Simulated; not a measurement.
# ZrF2, PBE: a self-consistent calculation at fixed positions

Program: an electronic-structure code (development build), plane waves with its own PAW datasets. The system is an isolated atom, molecule or cluster in a periodic box.

## Input

Lengths are in Å, energies in eV and positions fractional. Keys for the starting density, mixing and convergence are left out.

```yaml
crystal:
  lattice:
    - [12.81369, 0.0, 0.0]
    - [0.0, 12.81369, 0.0]
    - [0.0, 0.0, 12.81369]
  atoms:
    - { symbol: Zr, position: [0.5, 0.5, 0.5] }
    - { symbol: F, position: [0.5, 0.5, 0.686623924] }
    - { symbol: F, position: [0.5, 0.5, 0.313376076] }
kpoints:
  mp_grid: { grid: [1, 1, 1], shift: [0.0, 0.0, 0.0] }
magnetization:
  spin_polarized: false
scf:
  occupations: { method: fermi_dirac, width: 0.079 }
  lower_state_search: "off"
hamiltonian:
  pseudopotentials: { kind: paw }
  xc: pbe
basis:
  ecutwfc: 420
```

## Result

- Free energy: -5796.9686 eV per cell, -1932.3229 eV per atom (its zero depends on the PAW datasets)
- Energy extrapolated to zero smearing: -5796.8267 eV per cell
- Valence electrons: 26
- k-points at the start of the run: 1
- Spin: not polarised

Electrons near each atom are the smooth valence density's integral over a sphere (radii in Å: Zr 1.40, F 0.96). The spheres may overlap, only waves up to 11 Å⁻¹ are summed, and the values aren't ionic charges.

| Atom | Electrons |
|---|---|
| Zr 1 | 9.55 |
| F 2 | 6.57 |
| F 3 | 6.57 |

Long-wave Fourier components of the smooth valence density, as its integral over the cell times exp(-iG·r), in electrons:

| h k l | d, Å | Re | Im |
|---|---|---|---|
| 0 0 1 | 12.814 | -16.3 | 0.00 |
| 0 1 0 | 12.814 | -25.3 | 0.00 |
| 1 0 0 | 12.814 | -25.3 | 0.00 |
| 0 1 1 | 9.061 | 15.8 | 0.00 |
| 0 1 -1 | 9.061 | 15.8 | 0.00 |
| 1 0 1 | 9.061 | 15.8 | 0.00 |
| 1 0 -1 | 9.061 | 15.8 | 0.00 |
| 1 1 0 | 9.061 | 24.6 | 0.00 |
| 1 -1 0 | 9.061 | 24.6 | 0.00 |
| 1 1 1 | 7.398 | -15.3 | 0.00 |
| 1 1 -1 | 7.398 | -15.3 | 0.00 |
| 1 -1 1 | 7.398 | -15.3 | 0.00 |
| 1 -1 -1 | 7.398 | -15.3 | 0.00 |
| 0 0 2 | 6.407 | -0.32 | 0.00 |

This state isn't known to be the ground state.
